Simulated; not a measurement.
# F6CdPd, a composed functional: a self-consistent calculation at fixed positions

Program: an electronic-structure code (development build), plane waves with its own PAW datasets. The cell is disordered. It was generated, and needn't be a real material.

## Input

Lengths are in Å, energies in eV and positions fractional. Keys for the starting density, mixing and convergence are left out.

```yaml
crystal:
  lattice:
    - [5.986795, -0.160039, 0.357588]
    - [-0.212319, 3.929138, 0.087876]
    - [-0.279502, 0.42896, 4.644272]
  atoms:
    - { symbol: F, position: [0.187378, 0.180311, 0.161629] }
    - { symbol: F, position: [0.604378, 0.856494, 0.28053] }
    - { symbol: F, position: [0.095389, 0.733227, 0.380524] }
    - { symbol: F, position: [0.862716, 0.152093, 0.119204] }
    - { symbol: F, position: [0.154967, 0.260881, 0.563082] }
    - { symbol: F, position: [0.916037, 0.707157, 0.98731] }
    - { symbol: Cd, position: [0.342021, 0.744037, 0.845929] }
    - { symbol: Pd, position: [0.73157, 0.327743, 0.601593] }
kpoints:
  mp_grid: { grid: [3, 5, 4], shift: [0.5, 0.0, 0.0] }
magnetization:
  spin_polarized: false
scf:
  occupations: { method: fermi_dirac, width: 0.012 }
  lower_state_search: "off"
hamiltonian:
  pseudopotentials: { kind: paw }
  xc: { exchange: r2scan, correlation: pbesol }
basis:
  ecutwfc: 500
```

## Result

- Free energy: -20122.0189 eV per cell, -2515.2524 eV per atom (its zero depends on the PAW datasets)
- Energy extrapolated to zero smearing: -20122.0149 eV per cell
- Valence electrons: 80
- k-points at the start of the run: 31
- Spin: not polarised

Electrons near each atom are the smooth valence density's integral over a sphere (radii in Å: F 0.96, Cd 1.40, Pd 1.40). The spheres may overlap, only waves up to 11 Å⁻¹ are summed, and the values aren't ionic charges.

| Atom | Electrons |
|---|---|
| F 1 | 6.54 |
| F 2 | 6.58 |
| F 3 | 6.49 |
| F 4 | 6.47 |
| F 5 | 6.56 |
| F 6 | 6.52 |
| Cd 7 | 18.19 |
| Pd 8 | 16.58 |

Long-wave Fourier components of the smooth valence density, as its integral over the cell times exp(-iG·r), in electrons:

| h k l | d, Å | Re | Im |
|---|---|---|---|
| 1 0 0 | 5.981 | 5.03 | -1.99 |
| 0 0 1 | 4.640 | 0.10 | 4.97 |
| 0 1 0 | 3.897 | 0.15 | 3.55 |
| 1 0 1 | 3.678 | 3.82 | -17.1 |
| 1 0 -1 | 3.655 | -3.87 | 1.15 |
| 1 -1 0 | 3.390 | -15.5 | 5.76 |
| 0 1 1 | 3.173 | 3.89 | 4.80 |
| 1 1 0 | 3.152 | 13.1 | -11.5 |
| 2 0 0 | 2.990 | -17.2 | 0.46 |
| 1 -1 -1 | 2.875 | 0.68 | 20.4 |
| 0 1 -1 | 2.825 | 8.36 | 25.2 |
| 1 1 1 | 2.735 | 6.16 | 15.7 |
| 1 -1 1 | 2.618 | 5.26 | -6.43 |
| 2 0 1 | 2.521 | -8.18 | 13.0 |

This state isn't known to be the ground state.
